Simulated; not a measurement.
# F6MnRb2Na, PBEsol: a self-consistent calculation at fixed positions

Program: an electronic-structure code (development build), plane waves with its own PAW datasets. The cell is disordered. It was generated, and needn't be a real material.

## Input

Lengths are in Å, energies in eV and positions fractional. Keys for the starting density, mixing and convergence are left out.

```yaml
crystal:
  lattice:
    - [4.902953, -0.030664, -0.001089]
    - [-0.807396, 5.123011, 0.038632]
    - [-1.056823, 0.263383, 6.449834]
  atoms:
    - { symbol: F, position: [0.970566, 0.807541, 0.918126] }
    - { symbol: F, position: [0.895832, 0.926445, 0.205786] }
    - { symbol: Mn, position: [0.588414, 0.031761, 0.960792] }
    - { symbol: Rb, position: [0.302136, 0.476427, 0.083004] }
    - { symbol: Rb, position: [0.634412, 0.079127, 0.488929] }
    - { symbol: F, position: [0.668139, 0.515458, 0.703848] }
    - { symbol: F, position: [0.981725, 0.111155, 0.853506] }
    - { symbol: F, position: [0.568981, 0.572837, 0.458294] }
    - { symbol: F, position: [0.954517, 0.393945, 0.748877] }
    - { symbol: Na, position: [0.055467, 0.654674, 0.475653] }
kpoints:
  mp_grid: { grid: [4, 4, 3], shift: [0.0, 0.0, 0.0] }
magnetization:
  spin_polarized: false
scf:
  occupations: { method: tetrahedron }
  lower_state_search: "off"
hamiltonian:
  pseudopotentials: { kind: paw }
  xc: pbesol
basis:
  ecutwfc: 420
```

## Result

- Free energy: -16567.1561 eV per cell, -1656.7156 eV per atom (its zero depends on the PAW datasets)
- Valence electrons: 84
- k-points at the start of the run: 26
- Spin: not polarised

Electrons near each atom are the smooth valence density's integral over a sphere (radii in Å: F 0.96, Mn 1.40, Rb 1.40, Na 1.40). The spheres may overlap, only waves up to 11 Å⁻¹ are summed, and the values aren't ionic charges.

| Atom | Electrons |
|---|---|
| F 1 | 6.67 |
| F 2 | 6.66 |
| Mn 3 | 14.02 |
| Rb 4 | 7.54 |
| Rb 5 | 7.55 |
| F 6 | 6.70 |
| F 7 | 6.72 |
| F 8 | 6.74 |
| F 9 | 6.75 |
| Na 10 | 8.30 |

Long-wave Fourier components of the smooth valence density, as the integral over the cell of the density times exp(-iG·r), in electrons:

| h k l | d, Å | Re | Im |
|---|---|---|---|
| 0 0 1 | 6.447 | 7.53 | 11.3 |
| 0 1 0 | 5.112 | 3.15 | 4.28 |
| 1 0 0 | 4.782 | 4.81 | 18.8 |
| 1 0 -1 | 4.156 | 9.99 | -7.20 |
| 0 1 1 | 4.101 | 26.7 | -9.71 |
| 0 1 -1 | 3.917 | 11.3 | -1.70 |
| 1 -1 0 | 3.793 | -2.24 | 4.32 |
| 1 0 1 | 3.587 | -5.54 | 3.50 |
| 1 -1 -1 | 3.518 | -1.33 | 16.9 |
| 1 1 0 | 3.253 | 0.98 | 16.8 |
| 0 0 2 | 3.224 | 13.9 | 10.7 |
| 1 -1 1 | 3.066 | 4.35 | 2.13 |
| 1 1 -1 | 2.995 | -17.9 | 12.0 |
| 1 0 -2 | 2.885 | -10.6 | -6.75 |

This state isn't known to be the ground state. Spin polarisation was switched off, and a magnetic state may lie much lower.
